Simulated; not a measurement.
# IrMn3NGaAs, PBE +U: a self-consistent calculation at fixed positions

Program: an electronic-structure code (development build), plane waves with its own PAW datasets. The cell is a stack of two films. It was generated, and needn't be a real material.

## Input

Lengths are in Å, energies in eV and positions fractional. Keys for the starting density, mixing and convergence are left out.

```yaml
crystal:
  lattice:
    - [3.874296, 0.010609, 0.0177]
    - [-0.010609, -4.138357, 0.072626]
    - [0.03489, -0.143157, 8.163915]
  atoms:
    - { symbol: Ir, position: [0.5763, 0.477649, 0.357864] }
    - { symbol: Mn, position: [0.036758, 0.426177, 0.119701] }
    - { symbol: Mn, position: [0.577859, 0.959252, 0.120812] }
    - { symbol: Mn, position: [0.138618, 0.947372, 0.388341] }
    - { symbol: "N", position: [0.139299, 0.93443, 0.111417] }
    - { symbol: Ga, position: [0.065857, 0.689278, 0.861753] }
    - { symbol: As, position: [0.046737, 0.232231, 0.659359] }
kpoints:
  mp_grid: { grid: [5, 4, 3], shift: [0.5, 0.0, 0.5] }
magnetization:
  spin_polarized: false
scf:
  occupations: { method: gaussian, width: 0.019 }
hamiltonian:
  pseudopotentials: { kind: paw }
  xc: pbe
  hubbard:
    projectors: all-electron-ortho-atomic
    sites:
      - { species: Ir, l: d, u_eff: 1.75 }
      - { species: Mn, l: d, u_eff: 2.75 }
basis:
  ecutwfc: 420
```

## Result

- Free energy: -32639.0951 eV per cell, -4662.7279 eV per atom (its zero depends on the PAW datasets)
- Energy extrapolated to zero smearing: -32639.0947 eV per cell
- Valence electrons: 95
- k-points at the start of the run: 31
- Spin: not polarised

Electrons near each atom are the smooth valence density's integral over a sphere (radii in Å: Ir 1.40, Mn 1.40, N 1.02, Ga 1.40, As 1.40). The spheres may overlap, only waves up to 11 Å⁻¹ are summed, and the values aren't ionic charges.

| Atom | Electrons |
|---|---|
| Ir 1 | 15.73 |
| Mn 2 | 14.59 |
| Mn 3 | 15.04 |
| Mn 4 | 14.17 |
| N 5 | 4.98 |
| Ga 6 | 11.93 |
| As 7 | 13.80 |

Eigenvalues of the Hubbard occupation matrices (for one spin):

- Ir 1 5d: 0.77 0.80 0.82 0.83 0.85
- Mn 2 3d: 0.34 0.41 0.63 0.68 0.87
- Mn 3 3d: 0.29 0.47 0.51 0.69 0.92
- Mn 4 3d: 0.15 0.21 0.76 0.82 0.90

Long-wave Fourier components of the smooth valence density, as its integral over the cell times exp(-iG·r), in electrons:

| h k l | d, Å | Re | Im |
|---|---|---|---|
| 0 0 1 | 8.160 | 3.82 | -22.7 |
| 0 1 0 | 4.136 | 0.79 | -0.74 |
| 0 0 2 | 4.080 | -5.28 | -4.39 |
| 1 0 0 | 3.874 | 20.6 | -10.9 |
| 0 1 1 | 3.743 | 2.08 | 7.20 |
| 0 1 -1 | 3.638 | -3.93 | 12.1 |
| 1 0 1 | 3.512 | 7.83 | 19.0 |
| 1 0 -1 | 3.488 | -0.67 | -14.4 |
| 0 1 2 | 2.957 | -15.5 | -4.28 |
| 0 1 -2 | 2.855 | 23.4 | 11.2 |
| 1 -1 0 | 2.835 | -5.44 | -1.90 |
| 1 0 2 | 2.822 | 2.57 | -5.80 |
| 1 1 0 | 2.820 | -0.80 | -10.4 |
| 1 0 -2 | 2.797 | -5.99 | 4.21 |

This state isn't known to be the ground state.
